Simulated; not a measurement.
# Au4Pb2P4, a composed functional: a self-consistent calculation at fixed positions

Program: an electronic-structure code (development build), plane waves with its own PAW datasets. The cell is strained, with displaced atoms. It was generated, and needn't be a real material.

## Input

Lengths are in Å, energies in eV and positions fractional. Keys for the starting density, mixing and convergence are left out.

```yaml
crystal:
  lattice:
    - [3.28442, 0.021682, -0.009926]
    - [1.604118, -5.660742, -0.075469]
    - [0.034408, -0.139114, -10.851557]
  atoms:
    - { symbol: Au, position: [0.241751, 0.5412, 0.745213] }
    - { symbol: Au, position: [0.768061, 0.452414, 0.260835] }
    - { symbol: Au, position: [0.985458, 0.024289, 0.992611] }
    - { symbol: Au, position: [0.995653, 0.997791, 0.494472] }
    - { symbol: Pb, position: [0.479094, 0.031559, 0.752759] }
    - { symbol: Pb, position: [0.536484, 0.945568, 0.24226] }
    - { symbol: P, position: [0.1612, 0.586465, 0.961303] }
    - { symbol: P, position: [0.813228, 0.384489, 0.458581] }
    - { symbol: P, position: [0.796408, 0.388468, 0.041902] }
    - { symbol: P, position: [0.184569, 0.595596, 0.54173] }
kpoints:
  mp_grid: { grid: [6, 3, 2], shift: [0.5, 0.5, 0.5] }
magnetization:
  spin_polarized: false
scf:
  occupations: { method: fermi_dirac }
  lower_state_search: "off"
hamiltonian:
  pseudopotentials: { kind: paw }
  xc: { exchange: { pbe: 0.7, rpw86: 0.3 }, correlation: pbesol }
basis:
  ecutwfc: 420
```

## Result

- Free energy: -79700.2863 eV per cell, -7970.0286 eV per atom (its zero depends on the PAW datasets)
- Energy extrapolated to zero smearing: -79700.2170 eV per cell
- Valence electrons: 124
- k-points at the start of the run: 18
- Spin: not polarised

Electrons near each atom are the smooth valence density's integral over a sphere (radii in Å: Au 1.40, Pb 1.40, P 1.39). The spheres may overlap, only waves up to 11 Å⁻¹ are summed, and the values aren't ionic charges.

| Atom | Electrons |
|---|---|
| Au 1 | 18.08 |
| Au 2 | 18.12 |
| Au 3 | 18.08 |
| Au 4 | 18.08 |
| Pb 5 | 12.00 |
| Pb 6 | 12.00 |
| P 7 | 5.02 |
| P 8 | 5.39 |
| P 9 | 5.39 |
| P 10 | 5.17 |

Long-wave Fourier components of the smooth valence density, as its integral over the cell times exp(-iG·r), in electrons:

| h k l | d, Å | Re | Im |
|---|---|---|---|
| 0 0 1 | 10.849 | -0.92 | 0.18 |
| 0 1 0 | 5.670 | 11.1 | -2.18 |
| 0 0 2 | 5.424 | -9.73 | 3.02 |
| 0 1 1 | 5.078 | -3.06 | -2.08 |
| 0 1 -1 | 4.974 | 6.64 | -2.67 |
| 0 1 2 | 3.970 | 31.1 | -2.48 |
| 0 1 -2 | 3.871 | 28.0 | -3.98 |
| 0 0 3 | 3.616 | 2.27 | 0.05 |
| 1 0 0 | 3.166 | 14.1 | 2.37 |
| 1 1 0 | 3.143 | 15.2 | -0.42 |
| 0 1 3 | 3.084 | -5.44 | -2.50 |
| 1 0 -1 | 3.040 | -28.5 | 1.18 |
| 1 0 1 | 3.038 | 27.3 | -0.07 |
| 1 1 1 | 3.030 | -27.2 | -0.63 |

This state isn't known to be the ground state.
